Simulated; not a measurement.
# Cs2S6Y2Zn2, r2SCAN: a self-consistent calculation at fixed positions

Program: an electronic-structure code (development build), plane waves with its own PAW datasets. The cell is a known structure type with other elements put in, then strained and with its atoms displaced. It was generated, and needn't be a real material.

## Input

Lengths are in Å, energies in eV and positions fractional. Keys for the starting density, mixing and convergence are left out.

```yaml
crystal:
  lattice:
    - [3.94224, 0.011306, -0.007768]
    - [1.949532, -7.571382, -0.008892]
    - [0.020501, -0.006922, -10.532583]
  atoms:
    - { symbol: Cs, position: [0.760996, 0.509007, 0.772954] }
    - { symbol: Cs, position: [0.195499, 0.50332, 0.231451] }
    - { symbol: S, position: [0.278359, 0.264228, 0.951989] }
    - { symbol: S, position: [0.604397, 0.786361, 0.432284] }
    - { symbol: S, position: [0.620142, 0.74578, 0.043236] }
    - { symbol: S, position: [0.378808, 0.240194, 0.562948] }
    - { symbol: "Y", position: [0.027693, 0.002307, 0.014325] }
    - { symbol: "Y", position: [0.938354, 0.001052, 0.506415] }
    - { symbol: S, position: [0.039847, 0.95191, 0.735397] }
    - { symbol: S, position: [0.956661, 0.126616, 0.231454] }
    - { symbol: Zn, position: [0.473887, 0.086827, 0.76568] }
    - { symbol: Zn, position: [0.58369, 0.941227, 0.255859] }
kpoints:
  mp_grid: { grid: [5, 3, 2], shift: [0.5, 0.5, 0.5] }
magnetization:
  spin_polarized: false
scf:
  occupations: { method: methfessel_paxton, width: 0.0879 }
  lower_state_search: "off"
hamiltonian:
  pseudopotentials: { kind: paw }
  xc: r2scan
basis:
  ecutwfc: 500
```

## Result

- Free energy: -31196.5284 eV per cell, -2599.7107 eV per atom (its zero depends on the PAW datasets)
- Energy extrapolated to zero smearing: -31196.5284 eV per cell
- Valence electrons: 100
- k-points at the start of the run: 15
- Spin: not polarised

Electrons near each atom are the smooth valence density's integral over a sphere (radii in Å: Cs 1.40, S 1.32, Y 1.40, Zn 1.40). The spheres may overlap, only waves up to 11 Å⁻¹ are summed, and the values aren't ionic charges.

| Atom | Electrons |
|---|---|
| Cs 1 | 6.71 |
| Cs 2 | 6.71 |
| S 3 | 5.40 |
| S 4 | 5.50 |
| S 5 | 5.33 |
| S 6 | 5.40 |
| Y 7 | 8.91 |
| Y 8 | 8.99 |
| S 9 | 5.60 |
| S 10 | 5.47 |
| Zn 11 | 11.55 |
| Zn 12 | 11.41 |

Long-wave Fourier components of the smooth valence density, as its integral over the cell times exp(-iG·r), in electrons:

| h k l | d, Å | Re | Im |
|---|---|---|---|
| 0 0 1 | 10.533 | 3.37 | -0.53 |
| 0 1 0 | 7.577 | 33.8 | -3.81 |
| 0 1 1 | 6.155 | 7.91 | -1.38 |
| 0 1 -1 | 6.147 | -14.2 | -0.52 |
| 0 0 2 | 5.266 | -10.7 | -0.57 |
| 0 1 2 | 4.327 | -0.88 | 1.51 |
| 0 1 -2 | 4.322 | 1.88 | 3.30 |
| 1 0 0 | 3.821 | -4.90 | 3.43 |
| 1 1 0 | 3.810 | -12.1 | 2.74 |
| 0 2 0 | 3.788 | 21.6 | -2.89 |
| 1 0 1 | 3.595 | 5.18 | -5.94 |
| 1 0 -1 | 3.588 | -1.48 | -2.44 |
| 1 1 1 | 3.587 | 0.00 | -4.18 |
| 1 1 -1 | 3.578 | -1.95 | -6.68 |

This state isn't known to be the ground state.
